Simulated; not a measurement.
# Cs2RuO2, PBE with spin-orbit coupling: a self-consistent calculation at fixed positions

Program: an electronic-structure code (development build), plane waves with its own PAW datasets. The cell is a known structure type with other elements put in, at an estimated volume. It was generated, and needn't be a real material.

## Input

Lengths are in Å, energies in eV and positions fractional. Keys for the starting density, mixing and convergence are left out.

```yaml
crystal:
  lattice:
    - [0.0, 4.245932, 0.0]
    - [4.245932, 0.0, 0.0]
    - [2.122966, 2.122966, -6.895235]
  atoms:
    - { symbol: Cs, position: [0.6574, 0.6574, 0.6852] }
    - { symbol: Cs, position: [0.3426, 0.3426, 0.3148] }
    - { symbol: Ru, position: [0.0, 0.0, 0.0], spin: 2, spin_axis: [0.28229, 0.28229, -0.91686] }
    - { symbol: O, position: [0.8686, 0.8686, 0.2628] }
    - { symbol: O, position: [0.1314, 0.1314, 0.7372] }
kpoints:
  mp_grid: { grid: [5, 5, 3], shift: [0.5, 0.5, 0.5] }
magnetization:
  noncollinear: true
  spin_orbit: true
scf:
  occupations: { method: fermi_dirac }
hamiltonian:
  pseudopotentials: { kind: paw_fr }
  xc: pbe
basis:
  ecutwfc: 420
```

## Result

- Free energy: -18364.2172 eV per cell, -3672.8434 eV per atom (its zero depends on the PAW datasets)
- Energy extrapolated to zero smearing: -18364.1562 eV per cell
- Valence electrons: 46
- k-points at the start of the run: 24
- Spin: spinor wavefunctions
- Total spin moment of the cell: about (0.0, 0.0, -0.1) μB

Electrons near each atom are the smooth valence density's integral over a sphere (radii in Å: Cs 1.40, Ru 1.40, O 0.95). The spheres may overlap, only waves up to 11 Å⁻¹ are summed, and the values aren't ionic charges. The spin moments are the program's own, under a smooth weight round each atom that overlaps its neighbours', so an atom can show some of a neighbour's spin and they needn't add up to the total.

| Atom | Electrons | Spin moment (x, y, z), μB |
|---|---|---|
| Cs 1 | 6.73 | 0.00, 0.00, 0.00 |
| Cs 2 | 6.73 | 0.00, 0.00, 0.00 |
| Ru 3 | 15.56 | 0.01, 0.01, -0.04 |
| O 4 | 5.64 | 0.00, 0.00, -0.01 |
| O 5 | 5.64 | 0.00, 0.00, -0.01 |

Long-wave Fourier components of the smooth valence density, as its integral over the cell times exp(-iG·r), in electrons:

| h k l | d, Å | Re | Im |
|---|---|---|---|
| 0 0 1 | 6.895 | 7.97 | 0.00 |
| 0 1 0 | 4.058 | 13.6 | 0.00 |
| 0 1 1 | 4.058 | 13.6 | 0.00 |
| 1 0 0 | 4.058 | 13.6 | 0.00 |
| 1 0 1 | 4.058 | 13.6 | 0.00 |
| 0 0 2 | 3.448 | -3.87 | 0.00 |
| 0 1 2 | 3.119 | 9.04 | 0.00 |
| 0 1 -1 | 3.119 | 9.04 | 0.00 |
| 1 0 2 | 3.119 | 9.04 | 0.00 |
| 1 0 -1 | 3.119 | 9.04 | 0.00 |
| 1 1 1 | 3.002 | 24.4 | 0.00 |
| 1 -1 0 | 3.002 | 24.4 | 0.00 |
| 1 1 0 | 2.753 | 5.92 | 0.00 |
| 1 1 2 | 2.753 | 5.92 | 0.00 |

This state isn't known to be the ground state.
